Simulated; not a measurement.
# C5OH10, a composed functional: a self-consistent calculation at fixed positions

Program: an electronic-structure code (development build), plane waves with its own PAW datasets. The system is an isolated atom, molecule or cluster in a periodic box.

## Input

Lengths are in Å, energies in eV and positions fractional. Keys for the starting density, mixing and convergence are left out.

```yaml
crystal:
  lattice:
    - [15.949067, 0.0, 0.0]
    - [0.0, 14.590963, 0.0]
    - [0.0, 0.0, 13.96945]
  atoms:
    - { symbol: C, position: [0.365692739, 0.429679161, 0.422680983] }
    - { symbol: O, position: [0.451197981, 0.456435436, 0.411214083] }
    - { symbol: C, position: [0.457691728, 0.550455559, 0.431850074] }
    - { symbol: C, position: [0.463620656, 0.569465341, 0.536977111] }
    - { symbol: C, position: [0.544428085, 0.523177679, 0.575383674] }
    - { symbol: C, position: [0.617465059, 0.55105059, 0.548089375] }
    - { symbol: H, position: [0.327217957, 0.466612648, 0.373588154] }
    - { symbol: H, position: [0.358322178, 0.357674904, 0.408474486] }
    - { symbol: H, position: [0.345095175, 0.443200543, 0.495081414] }
    - { symbol: H, position: [0.513325707, 0.576636339, 0.393880871] }
    - { symbol: H, position: [0.404864705, 0.587229458, 0.400909485] }
    - { symbol: H, position: [0.408455456, 0.543162078, 0.570442621] }
    - { symbol: H, position: [0.467788588, 0.642325096, 0.54828564] }
    - { symbol: H, position: [0.536782035, 0.471642622, 0.626411846] }
    - { symbol: H, position: [0.672782043, 0.517877874, 0.575653561] }
    - { symbol: H, position: [0.621599427, 0.604634445, 0.494220249] }
kpoints:
  mp_grid: { grid: [1, 1, 1], shift: [0.0, 0.0, 0.0] }
magnetization:
  spin_polarized: false
scf:
  occupations: { method: fermi_dirac, width: 0.0107 }
  lower_state_search: "off"
hamiltonian:
  pseudopotentials: { kind: paw }
  xc: { exchange: rpbe, correlation: lda }
basis:
  ecutwfc: 420
```

## Result

- Free energy: -2030.9356 eV per cell, -126.9335 eV per atom (its zero depends on the PAW datasets)
- Energy extrapolated to zero smearing: -2030.9356 eV per cell
- Valence electrons: 36
- k-points at the start of the run: 1
- Spin: not polarised

Electrons near each atom are the smooth valence density's integral over a sphere (radii in Å: C 1.06, O 0.95, H 0.66). The spheres may overlap, only waves up to 11 Å⁻¹ are summed, and the values aren't ionic charges.

| Atom | Electrons |
|---|---|
| C 1 | 4.80 |
| O 2 | 5.99 |
| C 3 | 4.88 |
| C 4 | 4.73 |
| C 5 | 4.72 |
| C 6 | 4.70 |
| H 7 | 0.93 |
| H 8 | 0.92 |
| H 9 | 0.92 |
| H 10 | 0.90 |
| H 11 | 0.92 |
| H 12 | 0.93 |
| H 13 | 0.91 |
| H 14 | 0.95 |
| H 15 | 0.90 |
| H 16 | 0.89 |

Long-wave Fourier components of the smooth valence density, as its integral over the cell times exp(-iG·r), in electrons:

| h k l | d, Å | Re | Im |
|---|---|---|---|
| 1 0 0 | 15.949 | -29.9 | -4.70 |
| 0 1 0 | 14.591 | -32.5 | 2.56 |
| 0 0 1 | 13.969 | -31.4 | -3.37 |
| 1 1 0 | 10.765 | 24.2 | 1.08 |
| 1 -1 0 | 10.765 | 30.0 | 6.80 |
| 1 0 1 | 10.508 | 20.8 | 6.37 |
| 1 0 -1 | 10.508 | 31.3 | 1.21 |
| 0 1 1 | 10.091 | 25.9 | 0.28 |
| 0 1 -1 | 10.091 | 30.7 | -5.52 |
| 1 1 1 | 8.527 | -14.5 | -1.77 |
| 1 1 -1 | 8.527 | -27.6 | 1.08 |
| 1 -1 1 | 8.527 | -23.1 | -9.06 |
| 1 -1 -1 | 8.527 | -29.2 | -2.89 |
| 2 0 0 | 7.974 | 16.2 | 7.08 |

This state isn't known to be the ground state.
